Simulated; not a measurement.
# Pr4Si4Mg2, a composed functional: a self-consistent calculation at fixed positions

Program: an electronic-structure code (development build), plane waves with its own PAW datasets. The cell is a known structure type with other elements put in, at an estimated volume. It was generated, and needn't be a real material.

## Input

Lengths are in Å, energies in eV and positions fractional. Keys for the starting density, mixing and convergence are left out.

```yaml
crystal:
  lattice:
    - [7.350082, 0.0, 0.0]
    - [0.0, 7.350082, 0.0]
    - [0.0, 0.0, 4.329028]
  atoms:
    - { symbol: Pr, position: [0.17829, 0.67829, 0.5] }
    - { symbol: Pr, position: [0.32171, 0.17829, 0.5] }
    - { symbol: Pr, position: [0.82171, 0.32171, 0.5] }
    - { symbol: Pr, position: [0.67829, 0.82171, 0.5] }
    - { symbol: Si, position: [0.37965, 0.87966, 0.0] }
    - { symbol: Si, position: [0.12034, 0.37965, 0.0] }
    - { symbol: Si, position: [0.62035, 0.12034, 0.0] }
    - { symbol: Si, position: [0.87966, 0.62035, 0.0] }
    - { symbol: Mg, position: [0.0, 0.0, 0.0] }
    - { symbol: Mg, position: [0.5, 0.5, 0.0] }
kpoints:
  mp_grid: { grid: [3, 3, 4], shift: [0.5, 0.5, 0.0] }
magnetization:
  spin_polarized: false
scf:
  occupations: { method: fermi_dirac }
  lower_state_search: "off"
hamiltonian:
  pseudopotentials: { kind: paw }
  xc:
    exchange: { pbe: { weight: 1.0, kappa: 0.473, mu: 0.2055 } }
    correlation: { pbe: { weight: 1.0, beta: 0.0496 } }
basis:
  ecutwfc: 420
```

## Result

- Free energy: -34043.5691 eV per cell, -3404.3569 eV per atom (its zero depends on the PAW datasets)
- Energy extrapolated to zero smearing: -34042.6846 eV per cell
- Valence electrons: 88
- k-points at the start of the run: 9
- Spin: not polarised

Electrons near each atom are the smooth valence density's integral over a sphere (radii in Å: Pr 1.40, Si 1.40, Mg 1.40). The spheres may overlap, only waves up to 11 Å⁻¹ are summed, and the values aren't ionic charges.

| Atom | Electrons |
|---|---|
| Pr 1 | 10.44 |
| Pr 2 | 10.44 |
| Pr 3 | 10.44 |
| Pr 4 | 10.44 |
| Si 5 | 3.33 |
| Si 6 | 3.33 |
| Si 7 | 3.33 |
| Si 8 | 3.33 |
| Mg 9 | 8.93 |
| Mg 10 | 8.93 |

Long-wave Fourier components of the smooth valence density, as its integral over the cell times exp(-iG·r), in electrons:

| h k l | d, Å | Re | Im |
|---|---|---|---|
| 1 1 0 | 5.197 | 4.33 | 0.00 |
| 1 -1 0 | 5.197 | 4.33 | 0.00 |
| 0 0 1 | 4.329 | -8.16 | 0.00 |
| 0 2 0 | 3.675 | -1.91 | 0.00 |
| 2 0 0 | 3.675 | -1.91 | 0.00 |
| 1 1 1 | 3.326 | 16.7 | 0.00 |
| 1 1 -1 | 3.326 | 16.7 | 0.00 |
| 1 -1 1 | 3.326 | 16.7 | 0.00 |
| 1 -1 -1 | 3.326 | 16.7 | 0.00 |
| 1 2 0 | 3.287 | -13.8 | 0.00 |
| 1 -2 0 | 3.287 | 13.8 | 0.00 |
| 2 1 0 | 3.287 | 13.8 | 0.00 |
| 2 -1 0 | 3.287 | -13.8 | 0.00 |
| 0 2 1 | 2.802 | 26.3 | 0.00 |

This state isn't known to be the ground state.
